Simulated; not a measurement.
# Tl2B2Se4, PBEsol: a self-consistent calculation at fixed positions

Program: an electronic-structure code (development build), plane waves with its own PAW datasets. The cell is a known structure type with other elements put in, then strained and with its atoms displaced. It was generated, and needn't be a real material.

## Input

Lengths are in Å, energies in eV and positions fractional. Keys for the starting density, mixing and convergence are left out.

```yaml
crystal:
  lattice:
    - [7.3e-05, 3.9e-05, 6.183935]
    - [3.880226, -3.880007, 3.091989]
    - [3.880052, 3.879906, -3.091897]
  atoms:
    - { symbol: Tl, position: [0.261357, 0.982403, 0.001288] }
    - { symbol: Tl, position: [0.765806, 0.989782, 0.998824] }
    - { symbol: B, position: [0.739843, 0.504081, 0.509967] }
    - { symbol: B, position: [0.256319, 0.51188, 0.513605] }
    - { symbol: Se, position: [0.673416, 0.49967, 0.830485] }
    - { symbol: Se, position: [0.156227, 0.179461, 0.517289] }
    - { symbol: Se, position: [0.321869, 0.502033, 0.162537] }
    - { symbol: Se, position: [0.834217, 0.824338, 0.472525] }
kpoints:
  mp_grid: { grid: [4, 4, 4], shift: [0.0, 0.5, 0.5] }
magnetization:
  spin_polarized: false
scf:
  occupations: { method: fermi_dirac }
  lower_state_search: "off"
hamiltonian:
  pseudopotentials: { kind: paw }
  xc: pbesol
basis:
  ecutwfc: 420
```

## Result

- Free energy: -44592.0269 eV per cell, -5574.0034 eV per atom (its zero depends on the PAW datasets)
- Energy extrapolated to zero smearing: -44592.0184 eV per cell
- Valence electrons: 96
- k-points at the start of the run: 32
- Spin: not polarised

Electrons near each atom are the smooth valence density's integral over a sphere (radii in Å: Tl 1.40, B 1.15, Se 1.40). The spheres may overlap, only waves up to 11 Å⁻¹ are summed, and the values aren't ionic charges.

| Atom | Electrons |
|---|---|
| Tl 1 | 11.24 |
| Tl 2 | 11.24 |
| B 3 | 2.23 |
| B 4 | 2.22 |
| Se 5 | 14.88 |
| Se 6 | 14.82 |
| Se 7 | 14.82 |
| Se 8 | 14.85 |

Long-wave Fourier components of the smooth valence density, as its integral over the cell times exp(-iG·r), in electrons:

| h k l | d, Å | Re | Im |
|---|---|---|---|
| 0 1 0 | 5.487 | 0.61 | 2.02 |
| 0 0 1 | 5.487 | 2.74 | -0.28 |
| 1 1 0 | 4.836 | -0.90 | -0.14 |
| 1 0 0 | 4.836 | 2.27 | 0.20 |
| 1 0 -1 | 4.836 | -2.09 | -0.10 |
| 1 1 -1 | 4.836 | -3.03 | 0.05 |
| 0 1 1 | 3.880 | 0.60 | 0.78 |
| 0 1 -1 | 3.880 | -5.98 | 2.52 |
| 2 1 -1 | 3.092 | 27.5 | 1.45 |
| 1 2 0 | 3.026 | -31.2 | -0.07 |
| 1 1 1 | 3.026 | 35.9 | 1.41 |
| 1 -1 -1 | 3.026 | -33.2 | -0.20 |
| 1 -1 0 | 3.026 | 31.3 | 1.13 |
| 1 2 -1 | 3.026 | 34.6 | -0.69 |

This state isn't known to be the ground state.
